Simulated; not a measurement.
# La2Se4V2O2, r2SCAN: a self-consistent calculation at fixed positions

Program: an electronic-structure code (development build), plane waves with its own PAW datasets. The cell is disordered. It was generated, and needn't be a real material.

## Input

Lengths are in Å, energies in eV and positions fractional. Keys for the starting density, mixing and convergence are left out.

```yaml
crystal:
  lattice:
    - [6.428985, 0.216484, -0.116252]
    - [-1.179378, 5.931436, 0.227326]
    - [-0.191868, 0.25967, 5.666788]
  atoms:
    - { symbol: La, position: [0.042337, 0.000596, 0.008719] }
    - { symbol: La, position: [0.706777, 0.334828, 0.300605] }
    - { symbol: Se, position: [0.508439, 0.515231, 0.720631] }
    - { symbol: Se, position: [0.321628, 0.569546, 0.147813] }
    - { symbol: Se, position: [0.486336, 0.89354, 0.870312] }
    - { symbol: Se, position: [0.400373, 0.877766, 0.429829] }
    - { symbol: V, position: [0.202244, 0.234853, 0.492956] }
    - { symbol: V, position: [0.016507, 0.517974, 0.788312] }
    - { symbol: O, position: [0.722508, 0.186524, 0.771933] }
    - { symbol: O, position: [0.992162, 0.79298, 0.457133] }
kpoints:
  mp_grid: { grid: [3, 3, 3], shift: [0.0, 0.5, 0.0] }
magnetization:
  spin_polarized: false
scf:
  occupations: { method: fermi_dirac }
  lower_state_search: "off"
hamiltonian:
  pseudopotentials: { kind: paw }
  xc: r2scan
basis:
  ecutwfc: 500
```

## Result

- Free energy: -41409.8668 eV per cell, -4140.9867 eV per atom (its zero depends on the PAW datasets)
- Energy extrapolated to zero smearing: -41409.7028 eV per cell
- Valence electrons: 124
- k-points at the start of the run: 14
- Spin: not polarised

Electrons near each atom are the smooth valence density's integral over a sphere (radii in Å: La 1.40, Se 1.40, V 1.40, O 0.95). The spheres may overlap, only waves up to 11 Å⁻¹ are summed, and the values aren't ionic charges.

| Atom | Electrons |
|---|---|
| La 1 | 8.15 |
| La 2 | 8.12 |
| Se 3 | 15.01 |
| Se 4 | 15.14 |
| Se 5 | 15.09 |
| Se 6 | 15.08 |
| V 7 | 11.79 |
| V 8 | 11.67 |
| O 9 | 5.52 |
| O 10 | 5.44 |

Long-wave Fourier components of the smooth valence density, as its integral over the cell times exp(-iG·r), in electrons:

| h k l | d, Å | Re | Im |
|---|---|---|---|
| 1 0 0 | 6.344 | -21.5 | -22.5 |
| 0 1 0 | 5.951 | -8.24 | 9.39 |
| 0 0 1 | 5.650 | -5.18 | 13.3 |
| 1 -1 0 | 4.731 | -12.7 | 14.8 |
| 1 0 -1 | 4.298 | 11.9 | 9.73 |
| 0 1 1 | 4.276 | -2.61 | 1.42 |
| 1 0 1 | 4.145 | -11.1 | 0.69 |
| 1 1 0 | 4.033 | 8.89 | -11.9 |
| 0 1 -1 | 3.939 | -4.62 | 11.7 |
| 1 -1 -1 | 3.804 | -4.54 | 14.8 |
| 1 -1 1 | 3.473 | -6.40 | 10.5 |
| 1 1 1 | 3.334 | 12.1 | -1.68 |
| 1 1 -1 | 3.233 | 4.04 | 17.8 |
| 2 0 0 | 3.172 | 20.6 | 7.89 |

This state isn't known to be the ground state.
